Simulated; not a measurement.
# Rb4Se2, PBE: a self-consistent calculation at fixed positions

Program: an electronic-structure code (development build), plane waves with its own PAW datasets. The cell is a known structure type with other elements put in, then strained and with its atoms displaced. It was generated, and needn't be a real material.

## Input

Lengths are in Å, energies in eV and positions fractional. Keys for the starting density, mixing and convergence are left out.

```yaml
crystal:
  lattice:
    - [2.878015, 4.640061, 0.147257]
    - [-2.879832, 4.64111, -0.001054]
    - [0.190186, 0.108244, 7.093385]
  atoms:
    - { symbol: Rb, position: [0.96306, 0.031975, 0.002821] }
    - { symbol: Rb, position: [0.992613, 0.005907, 0.507003] }
    - { symbol: Rb, position: [0.375239, 0.322694, 0.767719] }
    - { symbol: Rb, position: [0.714142, 0.657789, 0.244953] }
    - { symbol: Se, position: [0.320908, 0.336508, 0.241746] }
    - { symbol: Se, position: [0.65591, 0.668976, 0.723745] }
kpoints:
  mp_grid: { grid: [4, 4, 3], shift: [0.5, 0.0, 0.0] }
magnetization:
  spin_polarized: false
scf:
  occupations: { method: fermi_dirac }
  lower_state_search: "off"
hamiltonian:
  pseudopotentials: { kind: paw }
  xc: pbe
basis:
  ecutwfc: 420
```

## Result

- Free energy: -24012.6415 eV per cell, -4002.1069 eV per atom (its zero depends on the PAW datasets)
- Energy extrapolated to zero smearing: -24012.6415 eV per cell
- Valence electrons: 68
- k-points at the start of the run: 24
- Spin: not polarised

Electrons near each atom are the smooth valence density's integral over a sphere (radii in Å: Rb 1.40, Se 1.40). The spheres may overlap, only waves up to 11 Å⁻¹ are summed, and the values aren't ionic charges.

| Atom | Electrons |
|---|---|
| Rb 1 | 7.48 |
| Rb 2 | 7.48 |
| Rb 3 | 7.54 |
| Rb 4 | 7.53 |
| Se 5 | 15.04 |
| Se 6 | 15.05 |

Long-wave Fourier components of the smooth valence density, as the integral over the cell of the density times exp(-iG·r), in electrons:

| h k l | d, Å | Re | Im |
|---|---|---|---|
| 0 0 1 | 7.084 | -0.62 | -0.03 |
| 0 1 0 | 4.892 | -7.77 | -1.65 |
| 1 0 0 | 4.885 | -7.25 | 2.47 |
| 1 1 0 | 4.639 | -7.78 | 0.89 |
| 1 0 1 | 4.141 | -12.7 | -5.79 |
| 0 1 -1 | 4.080 | 12.8 | -5.00 |
| 0 1 1 | 3.973 | -12.3 | -2.50 |
| 1 1 1 | 3.937 | 13.0 | 6.50 |
| 1 0 -1 | 3.912 | 13.0 | 2.41 |
| 1 1 -1 | 3.827 | -12.4 | -0.48 |
| 0 0 2 | 3.542 | -23.4 | -5.04 |
| 1 0 2 | 2.954 | 24.9 | 2.52 |
| 0 1 -2 | 2.908 | 19.2 | -2.04 |
| 1 -1 0 | 2.876 | 36.0 | 1.26 |

This state isn't known to be the ground state.
